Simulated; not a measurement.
# Rh3In3Gd3, PBE: a self-consistent calculation at fixed positions

Program: an electronic-structure code (development build), plane waves with its own PAW datasets. The cell matches entry 1523608 of the Crystallography Open Database, at 0.997 times its volume per atom.

## Input

Lengths are in Å, energies in eV and positions fractional. Keys for the starting density, mixing and convergence are left out.

```yaml
crystal:
  lattice:
    - [7.49107176, 0.0, 0.0]
    - [-3.74553588, 6.48745996, 0.0]
    - [0.0, 0.0, 3.93236309]
  atoms:
    - { symbol: Rh, position: [0.3333, 0.6667, 0.0] }
    - { symbol: Rh, position: [0.6667, 0.3333, 0.0] }
    - { symbol: Rh, position: [0.0, 0.0, 0.5] }
    - { symbol: In, position: [0.245, 0.0, 0.0] }
    - { symbol: In, position: [0.755, 0.755, 0.0] }
    - { symbol: In, position: [0.0, 0.245, 0.0] }
    - { symbol: Gd, position: [0.585, 0.0, 0.5] }
    - { symbol: Gd, position: [0.415, 0.415, 0.5] }
    - { symbol: Gd, position: [0.0, 0.585, 0.5] }
kpoints:
  mp_grid: { grid: [3, 3, 5], shift: [0.0, 0.0, 0.0] }
magnetization:
  spin_polarized: true
scf:
  occupations: { method: fermi_dirac }
hamiltonian:
  pseudopotentials: { kind: paw }
  xc: pbe
basis:
  ecutwfc: 420
```

## Result

- Free energy: -64005.3287 eV per cell, -7111.7032 eV per atom (its zero depends on the PAW datasets)
- Energy extrapolated to zero smearing: -64005.1920 eV per cell
- Valence electrons: 144
- k-points at the start of the run: 23 (the crystal's symmetry wasn't imposed)
- Spin: collinear
- Total spin moment of the cell: about 7.1 μB

Electrons near each atom are the smooth valence density's integral over a sphere (radii in Å: Rh 1.40, In 1.40, Gd 1.40). The spheres may overlap, only waves up to 11 Å⁻¹ are summed, and the values aren't ionic charges. The spin moments are the program's own, from other spheres that don't overlap.

| Atom | Electrons | Spin moment, μB |
|---|---|---|
| Rh 1 | 16.28 | -0.01 |
| Rh 2 | 16.28 | -0.01 |
| Rh 3 | 16.43 | 0.01 |
| In 4 | 11.65 | 0.01 |
| In 5 | 11.66 | 0.00 |
| In 6 | 11.66 | 0.00 |
| Gd 7 | 15.76 | -6.95 |
| Gd 8 | 15.76 | 6.96 |
| Gd 9 | 15.76 | 6.95 |

Long-wave Fourier components of the smooth valence density, as its integral over the cell times exp(-iG·r), in electrons:

| h k l | d, Å | Re | Im |
|---|---|---|---|
| 0 1 0 | 6.487 | 0.81 | 0.00 |
| 1 0 0 | 6.487 | 0.81 | 0.00 |
| 1 -1 0 | 6.487 | 0.80 | 0.00 |
| 0 0 1 | 3.932 | 2.71 | 0.00 |
| 1 1 0 | 3.745 | 14.1 | 5.91 |
| 1 -2 0 | 3.745 | 14.1 | 5.91 |
| 2 -1 0 | 3.745 | 14.1 | -5.91 |
| 0 1 1 | 3.363 | -6.53 | 0.00 |
| 0 1 -1 | 3.363 | -6.53 | 0.00 |
| 1 0 1 | 3.363 | -6.52 | 0.00 |
| 1 0 -1 | 3.363 | -6.52 | 0.00 |
| 1 -1 1 | 3.363 | -6.54 | 0.00 |
| 1 -1 -1 | 3.363 | -6.54 | 0.00 |
| 0 2 0 | 3.244 | 13.7 | 0.00 |

This state isn't known to be the ground state.
